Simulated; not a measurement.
# FeO2Ag, HSE06: a self-consistent calculation at fixed positions

Program: an electronic-structure code (development build), plane waves with its own PAW datasets. The cell is a known structure type with other elements put in, at an estimated volume. It was generated, and needn't be a real material.

## Input

Lengths are in Å, energies in eV and positions fractional. Keys for the starting density, mixing and convergence are left out.

```yaml
crystal:
  lattice:
    - [3.00890568, 0.0, 0.0]
    - [-1.50445284, 2.60579318, 0.0]
    - [0.0, -1.73719174, 6.21941321]
  atoms:
    - { symbol: Fe, position: [0.5, 0.0, 0.5] }
    - { symbol: O, position: [0.1119, 0.2238, 0.3357] }
    - { symbol: O, position: [0.8881, 0.7762, 0.6643] }
    - { symbol: Ag, position: [0.0, 0.0, 0.0] }
kpoints:
  mp_grid: { grid: [4, 4, 2], shift: [0, 0, 0] }
magnetization:
  spin_polarized: false
scf:
  occupations: { method: gaussian, width: 0.0112 }
hamiltonian:
  pseudopotentials: { kind: paw }
  xc: hse06
basis:
  ecutwfc: 420
```

## Result

The hybrid ran on the mesh above. Its free energy and density were then corrected to a 7×7×3 mesh, by adding the change that a PBE run showed between the two meshes.

- Free energy: -13204.1194 eV per cell, -3301.0299 eV per atom (its zero depends on the PAW datasets)
- Valence electrons: 47
- k-points at the start of the run: 14
- Spin: not polarised

Electrons near each atom are the smooth valence density's integral over a sphere (radii in Å: Fe 1.40, O 0.95, Ag 1.40). The spheres may overlap, only waves up to 11 Å⁻¹ are summed, and the values aren't ionic charges.

| Atom | Electrons |
|---|---|
| Fe 1 | 16.07 |
| O 2 | 5.68 |
| O 3 | 5.68 |
| Ag 4 | 18.12 |

Long-wave Fourier components of the smooth valence density, as its integral over the cell times exp(-iG·r), in electrons:

| h k l | d, Å | Re | Im |
|---|---|---|---|
| 0 0 1 | 6.219 | -3.25 | 0.00 |
| 0 0 2 | 3.110 | 20.1 | 0.00 |
| 0 1 -1 | 2.581 | 6.89 | 0.00 |
| 1 0 0 | 2.581 | 6.93 | 0.00 |
| 1 -1 0 | 2.581 | 6.93 | 0.00 |
| 0 1 0 | 2.510 | 22.3 | 0.00 |
| 1 0 -1 | 2.510 | 22.3 | 0.00 |
| 1 -1 1 | 2.510 | 22.3 | 0.00 |
| 0 1 -2 | 2.275 | 12.6 | 0.00 |
| 1 0 1 | 2.275 | 12.6 | 0.00 |
| 1 -1 -1 | 2.275 | 12.6 | 0.00 |
| 0 1 1 | 2.136 | -5.77 | 0.00 |
| 1 0 -2 | 2.136 | -5.79 | 0.00 |
| 1 -1 2 | 2.136 | -5.79 | 0.00 |

This state isn't known to be the ground state.
